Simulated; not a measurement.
# Fe2Li2As2, r2SCAN with spin-orbit coupling: a self-consistent calculation at fixed positions

Program: an electronic-structure code (development build), plane waves with its own PAW datasets. The cell matches entry 9008326 of the Crystallography Open Database, at 1.015 times its volume per atom.

## Input

Lengths are in Å, energies in eV and positions fractional. Keys for the starting density, mixing and convergence are left out.

```yaml
crystal:
  lattice:
    - [3.794593, 0.0, 0.0]
    - [0.0, 3.794593, 0.0]
    - [0.0, 0.0, 6.380263]
  atoms:
    - { symbol: Fe, position: [0.0, 0.0, 0.0], spin: 4, spin_axis: [0.0, 0.0, 1.0] }
    - { symbol: Fe, position: [0.5, 0.5, 0.0], spin: -4, spin_axis: [0.0, 0.0, 1.0] }
    - { symbol: Li, position: [0.5, 0.0, 0.76] }
    - { symbol: Li, position: [0.0, 0.5, 0.24] }
    - { symbol: As, position: [0.5, 0.0, 0.24] }
    - { symbol: As, position: [0.0, 0.5, 0.76] }
kpoints:
  mp_grid: { grid: [5, 5, 3], shift: [0.5, 0.5, 0.0] }
magnetization:
  noncollinear: true
  spin_orbit: true
scf:
  occupations: { method: fermi_dirac }
hamiltonian:
  pseudopotentials: { kind: paw_fr }
  xc: r2scan
basis:
  ecutwfc: 500
```

## Result

- Free energy: -19104.1911 eV per cell, -3184.0318 eV per atom (its zero depends on the PAW datasets)
- Energy extrapolated to zero smearing: -19104.1371 eV per cell
- Valence electrons: 68
- k-points at the start of the run: 15
- Spin: spinor wavefunctions
- Total spin moment of the cell: about (0.0, 0.0, 0.0) μB

Electrons near each atom are the smooth valence density's integral over a sphere (radii in Å: Fe 1.40, Li 1.40, As 1.40). The spheres may overlap, only waves up to 11 Å⁻¹ are summed, and the values aren't ionic charges. The spin moments are the program's own, under a smooth weight round each atom that overlaps its neighbours', so an atom can show some of a neighbour's spin and they needn't add up to the total.

| Atom | Electrons | Spin moment (x, y, z), μB |
|---|---|---|
| Fe 1 | 15.96 | 0.00, 0.00, 2.33 |
| Fe 2 | 15.96 | 0.00, 0.00, -2.33 |
| Li 3 | 3.13 | 0.00, 0.00, 0.00 |
| Li 4 | 3.13 | 0.00, 0.00, 0.00 |
| As 5 | 14.32 | 0.00, 0.00, 0.00 |
| As 6 | 14.32 | 0.00, 0.00, 0.00 |

Long-wave Fourier components of the smooth valence density, as its integral over the cell times exp(-iG·r), in electrons:

| h k l | d, Å | Re | Im |
|---|---|---|---|
| 0 0 1 | 6.380 | 31.5 | 0.00 |
| 0 1 1 | 3.261 | 0.00 | -17.3 |
| 0 1 -1 | 3.261 | 0.00 | 17.3 |
| 1 0 1 | 3.261 | 0.00 | 17.3 |
| 1 0 -1 | 3.261 | 0.00 | -17.3 |
| 0 0 2 | 3.190 | -0.97 | 0.00 |
| 1 1 0 | 2.683 | -0.72 | 0.00 |
| 1 -1 0 | 2.683 | -0.72 | 0.00 |
| 1 1 1 | 2.473 | 18.8 | 0.00 |
| 1 1 -1 | 2.473 | 18.8 | 0.00 |
| 1 -1 1 | 2.473 | 18.8 | 0.00 |
| 1 -1 -1 | 2.473 | 18.8 | 0.00 |
| 0 1 2 | 2.442 | 0.00 | -1.65 |
| 0 1 -2 | 2.442 | 0.00 | 1.65 |

This state isn't known to be the ground state.
